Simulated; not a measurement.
# SbTi, r2SCAN: a self-consistent calculation at fixed positions

Program: an electronic-structure code (development build), plane waves with its own PAW datasets. The cell is a crystal's, with a point defect. It was generated, and needn't be a real material.

## Input

Lengths are in Å, energies in eV and positions fractional. Keys for the starting density, mixing and convergence are left out.

```yaml
crystal:
  lattice:
    - [0.007324, 3.246278, 3.255176]
    - [3.241575, 0.003843, 3.258657]
    - [3.23998, 3.248165, 0.005438]
  atoms:
    - { symbol: Sb, position: [0.513761, 0.527093, 0.502799] }
    - { symbol: Ti, position: [0.329316, 0.246637, 0.172484] }
kpoints:
  mp_grid: { grid: [5, 5, 5], shift: [0.0, 0.0, 0.0] }
magnetization:
  spin_polarized: false
scf:
  occupations: { method: tetrahedron }
  lower_state_search: "off"
hamiltonian:
  pseudopotentials: { kind: paw }
  xc: r2scan
basis:
  ecutwfc: 500
```

## Result

- Free energy: -9002.6904 eV per cell, -4501.3452 eV per atom (its zero depends on the PAW datasets)
- Valence electrons: 27
- k-points at the start of the run: 63
- Spin: not polarised

Electrons near each atom are the smooth valence density's integral over a sphere (radii in Å: Sb 1.40, Ti 1.40). The spheres may overlap, only waves up to 11 Å⁻¹ are summed, and the values aren't ionic charges.

| Atom | Electrons |
|---|---|
| Sb 1 | 13.28 |
| Ti 2 | 10.60 |

Long-wave Fourier components of the smooth valence density, as its integral over the cell times exp(-iG·r), in electrons:

| h k l | d, Å | Re | Im |
|---|---|---|---|
| 1 1 1 | 3.754 | -10.2 | 11.2 |
| 0 1 0 | 3.748 | -10.2 | -6.54 |
| 0 0 1 | 3.746 | -6.57 | -7.12 |
| 1 0 0 | 3.743 | -14.4 | -6.43 |
| 1 1 0 | 3.254 | 2.43 | 1.10 |
| 1 0 1 | 3.245 | 1.83 | -0.91 |
| 0 1 1 | 3.237 | 2.66 | -5.50 |
| 2 1 1 | 2.299 | 11.6 | -5.16 |
| 1 2 1 | 2.298 | 11.9 | -2.77 |
| 0 1 -1 | 2.297 | 11.7 | -3.54 |
| 1 1 2 | 2.294 | 11.5 | 0.76 |
| 1 0 -1 | 2.292 | 9.94 | -5.23 |
| 1 -1 0 | 2.290 | 11.8 | -2.28 |
| 2 2 1 | 1.963 | -7.03 | -1.39 |

This state isn't known to be the ground state.
